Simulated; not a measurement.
# CoN2C2S2, PBE +U: a self-consistent calculation at fixed positions

Program: an electronic-structure code (development build), plane waves with its own PAW datasets. The cell is strained, with displaced atoms. It was generated, and needn't be a real material.

## Input

Lengths are in Å, energies in eV and positions fractional. Keys for the starting density, mixing and convergence are left out.

```yaml
crystal:
  lattice:
    - [0.002117, 3.682674, 0.009717]
    - [5.282263, -1.838308, -0.014919]
    - [1.741462, -0.014438, -5.859675]
  atoms:
    - { symbol: Co, position: [0.998087, 0.00253, 0.994916], spin: 3.0 }
    - { symbol: "N", position: [0.858757, 0.717401, 0.831474] }
    - { symbol: "N", position: [0.138793, 0.275334, 0.169998] }
    - { symbol: C, position: [0.762778, 0.521504, 0.784028] }
    - { symbol: C, position: [0.236366, 0.474455, 0.217321] }
    - { symbol: S, position: [0.625396, 0.243797, 0.740452] }
    - { symbol: S, position: [0.381323, 0.757883, 0.259509] }
kpoints:
  mp_grid: { grid: [5, 4, 3], shift: [0.0, 0.0, 0.0] }
magnetization:
  spin_polarized: true
scf:
  occupations: { method: fermi_dirac }
hamiltonian:
  pseudopotentials: { kind: paw }
  xc: pbe
  hubbard:
    projectors: all-electron-ortho-atomic
    sites:
      - { species: Co, l: d, u_eff: 2.84 }
      - { species: S, l: p, u_eff: 0.0 }
    v: [{ species: [Co, S], l: [d, p], v: 1.34, r_cut: 2.982 }]
basis:
  ecutwfc: 420
```

## Result

- Free energy: -8197.4441 eV per cell, -1171.0634 eV per atom (its zero depends on the PAW datasets)
- Energy extrapolated to zero smearing: -8197.4440 eV per cell
- Valence electrons: 47
- k-points at the start of the run: 31
- Spin: collinear
- Total spin moment of the cell: about 3.0 μB

Electrons near each atom are the smooth valence density's integral over a sphere (radii in Å: Co 1.39, N 1.02, C 1.06, S 1.32). The spheres may overlap, only waves up to 11 Å⁻¹ are summed, and the values aren't ionic charges. The spin moments are the program's own, from other spheres that don't overlap.

| Atom | Electrons | Spin moment, μB |
|---|---|---|
| Co 1 | 16.41 | 2.35 |
| N 2 | 5.39 | 0.04 |
| N 3 | 5.35 | 0.04 |
| C 4 | 5.05 | 0.00 |
| C 5 | 4.94 | 0.00 |
| S 6 | 5.87 | 0.04 |
| S 7 | 5.79 | 0.04 |

Long-wave Fourier components of the smooth valence density, as the integral over the cell of the density times exp(-iG·r), in electrons:

| h k l | d, Å | Re | Im |
|---|---|---|---|
| 0 0 1 | 5.856 | 20.6 | 0.46 |
| 0 1 0 | 5.061 | 7.44 | -0.35 |
| 0 1 1 | 4.525 | 12.6 | 0.02 |
| 1 0 0 | 3.464 | 13.9 | 0.31 |
| 1 -1 0 | 3.458 | 13.8 | 0.35 |
| 0 1 -1 | 3.380 | 12.3 | -0.44 |
| 1 -1 -1 | 3.122 | 2.17 | 0.06 |
| 1 0 1 | 3.111 | 2.13 | 0.64 |
| 0 0 2 | 2.928 | 0.05 | 0.86 |
| 0 1 2 | 2.924 | 10.3 | 0.54 |
| 1 0 -1 | 2.867 | 26.2 | -0.20 |
| 1 -1 1 | 2.852 | 26.0 | 0.49 |
| 0 2 1 | 2.612 | 13.2 | 0.00 |
| 0 2 0 | 2.531 | 5.48 | -0.48 |

This state isn't known to be the ground state.
